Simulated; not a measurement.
# Zn4Se10Na10Te5, a composed functional: a self-consistent calculation at fixed positions

Program: an electronic-structure code (development build), plane waves with its own PAW datasets. The cell is a stack of two films. It was generated, and needn't be a real material.

## Input

Lengths are in Å, energies in eV and positions fractional. Keys for the starting density, mixing and convergence are left out.

```yaml
crystal:
  lattice:
    - [8.867158, 0.057076, 0.075776]
    - [-0.033852, -4.977882, -0.138778]
    - [0.153293, 0.473353, 18.311897]
  atoms:
    - { symbol: Zn, position: [0.651662, 0.619394, 0.30073] }
    - { symbol: Zn, position: [0.147824, 0.609921, 0.307736] }
    - { symbol: Zn, position: [0.95684, 0.134344, 0.133272] }
    - { symbol: Zn, position: [0.450767, 0.150298, 0.13243] }
    - { symbol: Se, position: [0.415999, 0.877458, 0.299721] }
    - { symbol: Se, position: [0.9241, 0.650055, 0.217064] }
    - { symbol: Se, position: [0.407996, 0.36725, 0.307352] }
    - { symbol: Se, position: [0.920648, 0.598198, 0.048712] }
    - { symbol: Se, position: [0.205421, 0.883714, 0.131624] }
    - { symbol: Se, position: [0.687693, 0.114707, 0.037728] }
    - { symbol: Se, position: [0.199648, 0.409746, 0.134205] }
    - { symbol: Se, position: [0.692444, 0.105682, 0.219872] }
    - { symbol: Se, position: [0.547253, 0.619532, 0.13074] }
    - { symbol: Se, position: [0.029229, 0.13559, 0.310054] }
    - { symbol: Na, position: [0.828425, 0.147879, 0.432045] }
    - { symbol: Na, position: [0.310578, 0.648696, 0.547629] }
    - { symbol: Na, position: [0.828175, 0.126686, 0.668873] }
    - { symbol: Na, position: [0.331944, 0.61387, 0.786084] }
    - { symbol: Na, position: [0.827362, 0.120233, 0.905311] }
    - { symbol: Na, position: [0.334092, 0.138924, 0.434067] }
    - { symbol: Na, position: [0.82553, 0.618546, 0.544368] }
    - { symbol: Na, position: [0.33575, 0.1198, 0.665169] }
    - { symbol: Na, position: [0.807513, 0.634782, 0.787591] }
    - { symbol: Na, position: [0.315286, 0.131645, 0.911243] }
    - { symbol: Te, position: [0.560946, 0.648877, 0.429031] }
    - { symbol: Te, position: [0.086684, 0.134953, 0.54849] }
    - { symbol: Te, position: [0.578215, 0.636756, 0.676301] }
    - { symbol: Te, position: [0.079094, 0.148386, 0.788025] }
    - { symbol: Te, position: [0.585317, 0.648052, 0.908779] }
kpoints:
  mp_grid: { grid: [2, 4, 1], shift: [0.5, 0.5, 0.5] }
magnetization:
  spin_polarized: false
scf:
  occupations: { method: fermi_dirac, width: 0.0494 }
  lower_state_search: "off"
hamiltonian:
  pseudopotentials: { kind: paw }
  xc: { exchange: { b88: 0.33, slater: 0.67 }, correlation: lda }
basis:
  ecutwfc: 420
```

## Result

- Free energy: -116718.9141 eV per cell, -4024.7901 eV per atom (its zero depends on the PAW datasets)
- Energy extrapolated to zero smearing: -116718.8538 eV per cell
- Valence electrons: 378
- k-points at the start of the run: 4
- Spin: not polarised

Electrons near each atom are the smooth valence density's integral over a sphere (radii in Å: Zn 1.40, Se 1.40, Na 1.40, Te 1.40). The spheres may overlap, only waves up to 11 Å⁻¹ are summed, and the values aren't ionic charges.

| Atom | Electrons |
|---|---|
| Zn 1 | 11.31 |
| Zn 2 | 11.10 |
| Zn 3 | 11.06 |
| Zn 4 | 11.24 |
| Se 5 | 15.13 |
| Se 6 | 14.79 |
| Se 7 | 15.17 |
| Se 8 | 14.72 |
| Se 9 | 15.08 |
| Se 10 | 14.73 |
| Se 11 | 15.07 |
| Se 12 | 14.78 |
| Se 13 | 14.81 |
| Se 14 | 14.91 |
| Na 15 | 8.24 |
| Na 16 | 8.24 |
| Na 17 | 8.23 |
| Na 18 | 8.27 |
| Na 19 | 8.28 |
| Na 20 | 8.35 |
| Na 21 | 8.23 |
| Na 22 | 8.24 |
| Na 23 | 8.29 |
| Na 24 | 8.16 |
| Te 25 | 14.24 |
| Te 26 | 14.20 |
| Te 27 | 14.18 |
| Te 28 | 14.17 |
| Te 29 | 14.09 |

Long-wave Fourier components of the smooth valence density, as its integral over the cell times exp(-iG·r), in electrons:

| h k l | d, Å | Re | Im |
|---|---|---|---|
| 0 0 1 | 18.290 | 18.0 | -82.9 |
| 0 0 2 | 9.145 | -46.8 | -28.3 |
| 1 0 0 | 8.866 | -14.9 | 4.74 |
| 1 0 1 | 8.030 | -2.83 | 25.0 |
| 1 0 -1 | 7.927 | 14.7 | 11.9 |
| 1 0 2 | 6.418 | 0.64 | -4.58 |
| 1 0 -2 | 6.314 | 3.62 | 35.2 |
| 0 0 3 | 6.097 | -13.6 | -4.76 |
| 1 0 3 | 5.062 | -32.4 | 18.1 |
| 1 0 -3 | 4.986 | -19.5 | 17.0 |
| 0 1 0 | 4.972 | 0.31 | -1.94 |
| 0 1 -1 | 4.865 | 1.37 | -5.06 |
| 0 1 1 | 4.734 | 3.89 | -0.97 |
| 0 0 4 | 4.572 | -23.9 | -27.0 |

This state isn't known to be the ground state.
